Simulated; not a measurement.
# Na3F3O3Mo, r2SCAN: a self-consistent calculation at fixed positions

Program: an electronic-structure code (development build), plane waves with its own PAW datasets. The cell is strained, with displaced atoms. It was generated, and needn't be a real material.

## Input

Lengths are in Å, energies in eV and positions fractional. Keys for the starting density, mixing and convergence are left out.

```yaml
crystal:
  lattice:
    - [-0.061869, -3.569007, 4.84982]
    - [2.748603, -1.624728, -4.6887]
    - [5.963775, 0.103515, -0.006163]
  atoms:
    - { symbol: Na, position: [0.216501, 0.450347, 0.295689] }
    - { symbol: F, position: [0.824457, 0.968746, 0.663335] }
    - { symbol: F, position: [0.364138, 0.179172, 0.693243] }
    - { symbol: F, position: [0.149384, 0.499327, 0.685095] }
    - { symbol: O, position: [0.239079, 0.119917, 0.176969] }
    - { symbol: O, position: [0.70242, 0.942587, 0.119666] }
    - { symbol: O, position: [0.880633, 0.566954, 0.161453] }
    - { symbol: Mo, position: [0.031475, 0.015638, 0.991773] }
    - { symbol: Na, position: [0.672221, 0.41005, 0.84219] }
    - { symbol: Na, position: [0.529162, 0.030404, 0.46837] }
kpoints:
  mp_grid: { grid: [4, 5, 4], shift: [0.0, 0.5, 0.5] }
magnetization:
  spin_polarized: true
  magnetic_field: -235.15
scf:
  occupations: { method: fermi_dirac }
hamiltonian:
  pseudopotentials: { kind: paw }
  xc: r2scan
basis:
  ecutwfc: 500
```

## Result

- Free energy: -13576.7314 eV per cell, -1357.6731 eV per atom (its zero depends on the PAW datasets)
- Energy extrapolated to zero smearing: -13576.7314 eV per cell
- Valence electrons: 80
- k-points at the start of the run: 40
- Spin: collinear, with every site's spin moment under 0.01 μB

Electrons near each atom are the smooth valence density's integral over a sphere (radii in Å: Na 1.40, F 0.96, O 0.95, Mo 1.40). The spheres may overlap, only waves up to 11 Å⁻¹ are summed, and the values aren't ionic charges.

| Atom | Electrons |
|---|---|
| Na 1 | 8.25 |
| F 2 | 6.72 |
| F 3 | 6.73 |
| F 4 | 6.71 |
| O 5 | 5.78 |
| O 6 | 5.60 |
| O 7 | 5.63 |
| Mo 8 | 13.34 |
| Na 9 | 8.33 |
| Na 10 | 8.35 |

Long-wave Fourier components of the smooth valence density, as its integral over the cell times exp(-iG·r), in electrons:

| h k l | d, Å | Re | Im |
|---|---|---|---|
| 0 0 1 | 5.009 | 6.10 | 2.35 |
| 1 0 0 | 4.990 | 6.06 | -2.04 |
| 1 -1 0 | 4.736 | 7.70 | 0.06 |
| 0 1 1 | 4.657 | 7.64 | 1.12 |
| 1 -1 -1 | 4.264 | 9.78 | -11.1 |
| 1 0 1 | 4.192 | 7.77 | 3.39 |
| 0 1 0 | 4.124 | 10.0 | -12.5 |
| 1 0 -1 | 3.114 | 17.1 | 8.88 |
| 2 -1 0 | 3.006 | 14.7 | 3.26 |
| 0 1 2 | 2.973 | 23.9 | -5.19 |
| 1 -1 1 | 2.963 | 18.5 | -7.88 |
| 1 1 1 | 2.917 | 10.9 | -1.79 |
| 1 -2 -1 | 2.834 | 16.8 | -2.80 |
| 2 -1 -1 | 2.633 | 18.6 | -5.36 |

This state isn't known to be the ground state.
